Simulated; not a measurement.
# Br2C2H2, BLYP with spin-orbit coupling: a self-consistent calculation at fixed positions

Program: an electronic-structure code (development build), plane waves with its own PAW datasets. The cell is a known structure type with other elements put in, at an estimated volume. It was generated, and needn't be a real material.

## Input

Lengths are in Å, energies in eV and positions fractional. Keys for the starting density, mixing and convergence are left out.

```yaml
crystal:
  lattice:
    - [3.746439, 0.0, 0.0]
    - [0.0, 3.746439, 0.0]
    - [0.0, 0.0, 6.109043]
  atoms:
    - { symbol: Br, position: [0.25, 0.25, 0.6556] }
    - { symbol: Br, position: [0.75, 0.75, 0.3444] }
    - { symbol: C, position: [0.25, 0.25, 0.196] }
    - { symbol: C, position: [0.75, 0.75, 0.804] }
    - { symbol: H, position: [0.75, 0.25, 0.0] }
    - { symbol: H, position: [0.25, 0.75, 0.0] }
kpoints:
  mp_grid: { grid: [5, 5, 3], shift: [0.0, 0.0, 0.0] }
magnetization:
  noncollinear: true
  spin_orbit: true
scf:
  occupations: { method: cold, width: 0.0111 }
hamiltonian:
  pseudopotentials: { kind: paw_fr }
  xc: blyp
basis:
  ecutwfc: 420
```

## Result

- Free energy: -6110.3210 eV per cell, -1018.3868 eV per atom (its zero depends on the PAW datasets)
- Energy extrapolated to zero smearing: -6110.3210 eV per cell
- Valence electrons: 24
- k-points at the start of the run: 12
- Spin: spinor wavefunctions, with every site's spin moment under 0.01 μB

Electrons near each atom are the smooth valence density's integral over a sphere (radii in Å: Br 1.40, C 1.06, H 0.66). The spheres may overlap, only waves up to 11 Å⁻¹ are summed, and the values aren't ionic charges.

| Atom | Electrons |
|---|---|
| Br 1 | 5.87 |
| Br 2 | 5.87 |
| C 3 | 2.91 |
| C 4 | 2.91 |
| H 5 | 0.46 |
| H 6 | 0.46 |

Long-wave Fourier components of the smooth valence density, as its integral over the cell times exp(-iG·r), in electrons:

| h k l | d, Å | Re | Im |
|---|---|---|---|
| 0 0 1 | 6.109 | -2.24 | 0.00 |
| 0 1 1 | 3.194 | 0.94 | 0.00 |
| 0 1 -1 | 3.194 | -0.94 | 0.00 |
| 1 0 1 | 3.194 | 0.94 | 0.00 |
| 1 0 -1 | 3.194 | -0.94 | 0.00 |
| 0 0 2 | 3.054 | -4.29 | 0.00 |
| 1 1 0 | 2.649 | -6.80 | 0.00 |
| 1 -1 0 | 2.649 | 6.80 | 0.00 |
| 1 1 1 | 2.430 | 1.85 | 0.00 |
| 1 1 -1 | 2.430 | 1.85 | 0.00 |
| 1 -1 1 | 2.430 | -1.85 | 0.00 |
| 1 -1 -1 | 2.430 | -1.85 | 0.00 |
| 0 1 2 | 2.367 | -4.76 | 0.00 |
| 0 1 -2 | 2.367 | 4.76 | 0.00 |

A later search on this cell and these settings reached a state 5.9 meV per atom lower, so the state above isn't the ground state.
